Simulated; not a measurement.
# N10Os2Ge4, r2SCAN: a self-consistent calculation at fixed positions

Program: an electronic-structure code (development build), plane waves with its own PAW datasets. The cell is a known structure type with other elements put in, at an estimated volume. It was generated, and needn't be a real material.

## Input

Lengths are in Å, energies in eV and positions fractional. Keys for the starting density, mixing and convergence are left out.

```yaml
crystal:
  lattice:
    - [3.129168, 4.322998, 0.0]
    - [3.287633, -4.322998, 0.0]
    - [3.772372, 0.164341, -6.21451]
  atoms:
    - { symbol: "N", position: [0.824, 0.182, 0.749] }
    - { symbol: "N", position: [0.176, 0.818, 0.251] }
    - { symbol: Os, position: [0.1063, 0.9451, 0.7336] }
    - { symbol: Os, position: [0.8937, 0.0549, 0.2664] }
    - { symbol: Ge, position: [0.5, 0.0, 0.0] }
    - { symbol: "N", position: [0.194, 0.302, 0.385] }
    - { symbol: "N", position: [0.806, 0.698, 0.615] }
    - { symbol: Ge, position: [0.0, 0.5, 0.5] }
    - { symbol: "N", position: [0.316, 0.666, 0.566] }
    - { symbol: "N", position: [0.684, 0.334, 0.434] }
    - { symbol: "N", position: [0.323, 0.717, 0.921] }
    - { symbol: "N", position: [0.677, 0.283, 0.079] }
    - { symbol: "N", position: [0.707, 0.795, 0.094] }
    - { symbol: "N", position: [0.293, 0.205, 0.906] }
    - { symbol: Ge, position: [0.4327, 0.5617, 0.7563] }
    - { symbol: Ge, position: [0.5673, 0.4383, 0.2437] }
kpoints:
  mp_grid: { grid: [4, 4, 3], shift: [0.5, 0.5, 0.5] }
magnetization:
  spin_polarized: false
scf:
  occupations: { method: fermi_dirac, width: 0.0143 }
  lower_state_search: "off"
hamiltonian:
  pseudopotentials: { kind: paw }
  xc: r2scan
basis:
  ecutwfc: 500
```

## Result

- Free energy: -43834.7011 eV per cell, -2739.6688 eV per atom (its zero depends on the PAW datasets)
- Energy extrapolated to zero smearing: -43834.6970 eV per cell
- Valence electrons: 138
- k-points at the start of the run: 24
- Spin: not polarised

Electrons near each atom are the smooth valence density's integral over a sphere (radii in Å: N 1.02, Os 1.40, Ge 1.40). The spheres may overlap, only waves up to 11 Å⁻¹ are summed, and the values aren't ionic charges.

| Atom | Electrons |
|---|---|
| N 1 | 4.99 |
| N 2 | 4.99 |
| Os 3 | 14.21 |
| Os 4 | 14.21 |
| Ge 5 | 15.09 |
| N 6 | 5.04 |
| N 7 | 5.04 |
| Ge 8 | 15.01 |
| N 9 | 4.94 |
| N 10 | 4.94 |
| N 11 | 4.99 |
| N 12 | 4.99 |
| N 13 | 5.03 |
| N 14 | 5.03 |
| Ge 15 | 15.65 |
| Ge 16 | 15.65 |

Long-wave Fourier components of the smooth valence density, as its integral over the cell times exp(-iG·r), in electrons:

| h k l | d, Å | Re | Im |
|---|---|---|---|
| 0 0 1 | 6.215 | -1.44 | 0.00 |
| 0 1 1 | 4.890 | 9.47 | 0.00 |
| 1 0 1 | 4.861 | -7.23 | 0.00 |
| 0 1 0 | 4.693 | -1.25 | 0.00 |
| 1 0 0 | 4.570 | -4.60 | 0.00 |
| 1 -1 0 | 4.322 | 2.24 | 0.00 |
| 1 -1 1 | 3.593 | -3.71 | 0.00 |
| 1 -1 -1 | 3.505 | 2.17 | 0.00 |
| 1 0 2 | 3.361 | 8.03 | 0.00 |
| 0 1 2 | 3.333 | 7.45 | 0.00 |
| 1 1 1 | 3.195 | 3.87 | 0.00 |
| 0 1 -1 | 3.150 | 36.1 | 0.00 |
| 0 0 2 | 3.107 | -12.8 | 0.00 |
| 1 0 -1 | 3.083 | -43.0 | 0.00 |

This state isn't known to be the ground state.
